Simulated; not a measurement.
# As2Li6, a composed functional: a self-consistent calculation at fixed positions

Program: an electronic-structure code (development build), plane waves with its own PAW datasets. The cell is strained, with displaced atoms. It was generated, and needn't be a real material.

## Input

Lengths are in Å, energies in eV and positions fractional. Keys for the starting density, mixing and convergence are left out.

```yaml
crystal:
  lattice:
    - [2.251923, 3.776607, 0.01366]
    - [-2.256904, 3.779483, -0.057963]
    - [0.127508, -0.045536, 7.918888]
  atoms:
    - { symbol: As, position: [0.343573, 0.309538, 0.253929] }
    - { symbol: As, position: [0.678739, 0.650413, 0.75297] }
    - { symbol: Li, position: [0.990207, 0.002304, 0.248337] }
    - { symbol: Li, position: [0.996721, 0.014584, 0.748396] }
    - { symbol: Li, position: [0.332356, 0.322576, 0.596975] }
    - { symbol: Li, position: [0.663359, 0.665515, 0.090552] }
    - { symbol: Li, position: [0.338065, 0.319935, 0.895398] }
    - { symbol: Li, position: [0.661307, 0.642464, 0.405531] }
kpoints:
  mp_grid: { grid: [5, 5, 3], shift: [0.0, 0.0, 0.0] }
magnetization:
  spin_polarized: false
scf:
  occupations: { method: methfessel_paxton, width: 0.0134 }
  lower_state_search: "off"
hamiltonian:
  pseudopotentials: { kind: paw }
  xc: { exchange: r2scan, correlation: pbe }
basis:
  ecutwfc: 500
```

## Result

- Free energy: -10965.8627 eV per cell, -1370.7328 eV per atom (its zero depends on the PAW datasets)
- Energy extrapolated to zero smearing: -10965.8627 eV per cell
- Valence electrons: 48
- k-points at the start of the run: 38
- Spin: not polarised

Electrons near each atom are the smooth valence density's integral over a sphere (radii in Å: As 1.40, Li 1.40). The spheres may overlap, only waves up to 11 Å⁻¹ are summed, and the values aren't ionic charges.

| Atom | Electrons |
|---|---|
| As 1 | 14.15 |
| As 2 | 14.17 |
| Li 3 | 2.81 |
| Li 4 | 2.82 |
| Li 5 | 2.64 |
| Li 6 | 2.62 |
| Li 7 | 2.63 |
| Li 8 | 2.63 |

Long-wave Fourier components of the smooth valence density, as its integral over the cell times exp(-iG·r), in electrons:

| h k l | d, Å | Re | Im |
|---|---|---|---|
| 0 0 1 | 7.915 | -0.13 | 0.21 |
| 0 0 2 | 3.958 | -25.2 | 1.06 |
| 0 1 0 | 3.873 | -11.3 | -1.99 |
| 1 0 0 | 3.869 | -11.8 | 0.97 |
| 1 1 0 | 3.778 | -12.1 | -1.06 |
| 0 1 -1 | 3.525 | 15.7 | 2.91 |
| 1 0 1 | 3.506 | -15.4 | 1.84 |
| 1 0 -1 | 3.447 | 15.3 | -0.77 |
| 0 1 1 | 3.433 | -15.0 | -1.62 |
| 1 1 -1 | 3.425 | -15.2 | -0.97 |
| 1 1 1 | 3.394 | 14.8 | 0.26 |
| 0 1 -2 | 2.815 | 3.99 | 2.22 |
| 1 0 2 | 2.797 | 4.66 | -1.14 |
| 1 1 -2 | 2.749 | 5.18 | 0.50 |

This state isn't known to be the ground state.
